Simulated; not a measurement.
# Cd4Ce4, BLYP: a self-consistent calculation at fixed positions

Program: an electronic-structure code (development build), plane waves with its own PAW datasets. The cell is a crystal's, with a point defect. It was generated, and needn't be a real material.

## Input

Lengths are in Å, energies in eV and positions fractional. Keys for the starting density, mixing and convergence are left out.

```yaml
crystal:
  lattice:
    - [7.69233, 3.782259, 0.028499]
    - [-0.061948, 7.688414, 0.021]
    - [0.009, 0.0105, 3.844121]
  atoms:
    - { symbol: Cd, position: [0.001427, 0.99179, 0.000125] }
    - { symbol: Ce, position: [0.993691, 0.528628, 0.005603] }
    - { symbol: Cd, position: [0.513351, 0.196509, 0.96643] }
    - { symbol: Cd, position: [0.493055, 0.75265, 0.043003] }
    - { symbol: Ce, position: [0.254035, 0.089074, 0.555279] }
    - { symbol: Ce, position: [0.246364, 0.632204, 0.5163] }
    - { symbol: Ce, position: [0.735863, 0.392013, 0.532914] }
    - { symbol: Cd, position: [0.745712, 0.89524, 0.484132] }
kpoints:
  mp_grid: { grid: [3, 3, 5], shift: [0.0, 0.0, 0.5] }
magnetization:
  spin_polarized: false
scf:
  occupations: { method: fermi_dirac, width: 0.0392 }
  lower_state_search: "off"
hamiltonian:
  pseudopotentials: { kind: paw }
  xc: blyp
basis:
  ecutwfc: 420
```

## Result

- Free energy: -59459.3520 eV per cell, -7432.4190 eV per atom (its zero depends on the PAW datasets)
- Energy extrapolated to zero smearing: -59459.2756 eV per cell
- Valence electrons: 128
- k-points at the start of the run: 23
- Spin: not polarised

Electrons near each atom are the smooth valence density's integral over a sphere (radii in Å: Cd 1.40, Ce 1.40). The spheres may overlap, only waves up to 11 Å⁻¹ are summed, and the values aren't ionic charges.

| Atom | Electrons |
|---|---|
| Cd 1 | 18.83 |
| Ce 2 | 9.46 |
| Cd 3 | 18.79 |
| Cd 4 | 18.87 |
| Ce 5 | 9.37 |
| Ce 6 | 9.42 |
| Ce 7 | 9.35 |
| Cd 8 | 18.75 |

Long-wave Fourier components of the smooth valence density, as its integral over the cell times exp(-iG·r), in electrons:

| h k l | d, Å | Re | Im |
|---|---|---|---|
| 1 0 0 | 7.723 | -9.82 | 9.42 |
| 0 1 0 | 6.927 | 23.7 | 10.9 |
| 1 1 0 | 6.838 | 1.38 | 7.37 |
| 1 -1 0 | 4.310 | 5.25 | 4.42 |
| 2 1 0 | 4.246 | 2.33 | -4.68 |
| 2 0 0 | 3.861 | 18.1 | -3.01 |
| 0 0 1 | 3.844 | 17.9 | 1.54 |
| 1 2 0 | 3.844 | 16.3 | 10.3 |
| 0 2 0 | 3.463 | 0.61 | -0.10 |
| 1 0 1 | 3.448 | -4.96 | -7.99 |
| 1 0 -1 | 3.435 | -9.74 | -9.13 |
| 2 2 0 | 3.419 | -12.7 | -17.4 |
| 0 1 1 | 3.365 | 15.0 | -4.21 |
| 1 1 1 | 3.361 | 6.69 | -5.32 |

This state isn't known to be the ground state.
